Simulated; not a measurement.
# Cs2Pd4F10, PBE: a self-consistent calculation at fixed positions

Program: an electronic-structure code (development build), plane waves with its own PAW datasets. The cell is a slab in vacuum. It was generated, and needn't be a real material.

## Input

Lengths are in Å, energies in eV and positions fractional. Keys for the starting density, mixing and convergence are left out.

```yaml
crystal:
  lattice:
    - [7.431539, 0.0, 0.0]
    - [-3.23714, -6.685193, 0.0]
    - [0.0, 0.0, 21.2906423]
  atoms:
    - { symbol: Cs, position: [0.603108, 0.904911, 0.40592633] }
    - { symbol: Cs, position: [0.262606, 0.235123, 0.46535095] }
    - { symbol: Pd, position: [0.796294, 0.203401, 0.56619881], spin: 1.0 }
    - { symbol: Pd, position: [0.301497, 0.708868, 0.56805942], spin: -1.0 }
    - { symbol: Pd, position: [0.811195, 0.711958, 0.56614129], spin: -1.0 }
    - { symbol: Pd, position: [0.935026, 0.564885, 0.43731951], spin: -1.0 }
    - { symbol: F, position: [0.116044, 0.393329, 0.58824896] }
    - { symbol: F, position: [0.488946, 0.01473, 0.54546841] }
    - { symbol: F, position: [0.015856, 0.835926, 0.39923643] }
    - { symbol: F, position: [0.532659, 0.633106, 0.53059708] }
    - { symbol: F, position: [0.718046, 0.42595, 0.60076357] }
    - { symbol: F, position: [0.19722, 0.64096, 0.46806079] }
    - { symbol: F, position: [0.858564, 0.286439, 0.47000688] }
    - { symbol: F, position: [0.06937, 0.783781, 0.60060699] }
    - { symbol: F, position: [0.87303, 0.975026, 0.53160848] }
    - { symbol: F, position: [0.662512, 0.485508, 0.39976849] }
kpoints:
  mp_grid: { grid: [3, 3, 1], shift: [0.5, 0.0, 0.0] }
magnetization:
  spin_polarized: true
scf:
  occupations: { method: fermi_dirac }
hamiltonian:
  pseudopotentials: { kind: paw }
  xc: pbe
efield:
  axis: 3
  dipole_correction: true
basis:
  ecutwfc: 420
```

## Result

- Free energy: -47313.0840 eV per cell, -2957.0677 eV per atom (its zero depends on the PAW datasets)
- Energy extrapolated to zero smearing: -47312.9790 eV per cell
- Valence electrons: 160
- k-points at the start of the run: 5
- Spin: collinear
- Total spin moment of the cell: about 0.2 μB

Electrons near each atom are the smooth valence density's integral over a sphere (radii in Å: Cs 1.40, Pd 1.40, F 0.96). The spheres may overlap, only waves up to 11 Å⁻¹ are summed, and the values aren't ionic charges. The spin moments are the program's own, from other spheres that don't overlap.

| Atom | Electrons | Spin moment, μB |
|---|---|---|
| Cs 1 | 6.68 | 0.00 |
| Cs 2 | 6.68 | 0.00 |
| Pd 3 | 16.95 | 0.94 |
| Pd 4 | 16.91 | -0.78 |
| Pd 5 | 17.46 | 0.00 |
| Pd 6 | 17.49 | -0.01 |
| F 7 | 6.62 | 0.01 |
| F 8 | 6.65 | 0.01 |
| F 9 | 6.65 | 0.01 |
| F 10 | 6.66 | -0.04 |
| F 11 | 6.64 | 0.07 |
| F 12 | 6.71 | -0.07 |
| F 13 | 6.69 | 0.10 |
| F 14 | 6.69 | -0.05 |
| F 15 | 6.70 | 0.04 |
| F 16 | 6.65 | -0.01 |

Long-wave Fourier components of the smooth valence density, as its integral over the cell times exp(-iG·r), in electrons:

| h k l | d, Å | Re | Im |
|---|---|---|---|
| 0 0 1 | 21.291 | -144 | 13.9 |
| 0 0 2 | 10.645 | 99.8 | -25.3 |
| 0 0 3 | 7.097 | -43.1 | 31.9 |
| 1 0 0 | 6.689 | 25.3 | 27.7 |
| 0 1 0 | 6.685 | -22.1 | 27.9 |
| 1 0 1 | 6.381 | -23.1 | -24.5 |
| 1 0 -1 | 6.381 | -21.6 | -23.9 |
| 0 1 1 | 6.378 | 18.0 | -23.2 |
| 0 1 -1 | 6.378 | 20.6 | -25.1 |
| 1 -1 0 | 6.295 | -26.7 | -4.88 |
| 1 -1 1 | 6.037 | 16.4 | -2.99 |
| 1 -1 -1 | 6.037 | 32.2 | 7.08 |
| 1 0 2 | 5.663 | 17.0 | 17.2 |
| 1 0 -2 | 5.663 | 11.8 | 12.9 |

This state isn't known to be the ground state.
